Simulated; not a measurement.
# Ir2Ga2, r2SCAN with spin-orbit coupling: a self-consistent calculation at fixed positions

Program: an electronic-structure code (development build), plane waves with its own PAW datasets. The cell is strained, with displaced atoms. It was generated, and needn't be a real material.

## Input

Lengths are in Å, energies in eV and positions fractional. Keys for the starting density, mixing and convergence are left out.

```yaml
crystal:
  lattice:
    - [5.917605, -0.106285, 0.023623]
    - [-0.053142, 2.871942, -0.008424]
    - [0.011812, -0.008424, 3.01284]
  atoms:
    - { symbol: Ir, position: [0.230069, 0.441882, 0.519273] }
    - { symbol: Ir, position: [0.762028, 0.577668, 0.547547] }
    - { symbol: Ga, position: [0.017088, 0.913358, 0.983969] }
    - { symbol: Ga, position: [0.503452, 0.059069, 0.035757] }
kpoints:
  mp_grid: { grid: [3, 6, 6], shift: [0.5, 0.5, 0.0] }
magnetization:
  noncollinear: true
  spin_orbit: true
scf:
  occupations: { method: gaussian, width: 0.0209 }
hamiltonian:
  pseudopotentials: { kind: paw_fr }
  xc: r2scan
basis:
  ecutwfc: 500
```

## Result

- Free energy: -31423.4939 eV per cell, -7855.8735 eV per atom (its zero depends on the PAW datasets)
- Energy extrapolated to zero smearing: -31423.4936 eV per cell
- Valence electrons: 60
- k-points at the start of the run: 54
- Spin: spinor wavefunctions, with every site's spin moment under 0.01 μB

Electrons near each atom are the smooth valence density's integral over a sphere (radii in Å: Ir 1.40, Ga 1.40). The spheres may overlap, only waves up to 11 Å⁻¹ are summed, and the values aren't ionic charges.

| Atom | Electrons |
|---|---|
| Ir 1 | 16.48 |
| Ir 2 | 16.47 |
| Ga 3 | 13.36 |
| Ga 4 | 12.64 |

Long-wave Fourier components of the smooth valence density, as its integral over the cell times exp(-iG·r), in electrons:

| h k l | d, Å | Re | Im |
|---|---|---|---|
| 1 0 0 | 5.915 | 2.90 | -0.91 |
| 0 0 1 | 3.013 | -1.67 | 3.11 |
| 2 0 0 | 2.957 | -1.51 | -3.29 |
| 0 1 0 | 2.870 | -1.51 | 2.47 |
| 1 0 1 | 2.693 | -3.05 | 2.67 |
| 1 0 -1 | 2.676 | -0.18 | -3.53 |
| 1 -1 0 | 2.620 | 4.35 | -7.51 |
| 1 1 0 | 2.546 | -8.56 | 7.03 |
| 2 0 1 | 2.119 | 26.1 | -4.67 |
| 2 0 -1 | 2.102 | 25.8 | 2.22 |
| 2 -1 0 | 2.098 | 24.0 | -1.32 |
| 0 1 -1 | 2.084 | 25.0 | 3.74 |
| 0 1 1 | 2.072 | 21.7 | -2.53 |
| 2 1 0 | 2.023 | 22.4 | -0.66 |

This state isn't known to be the ground state.
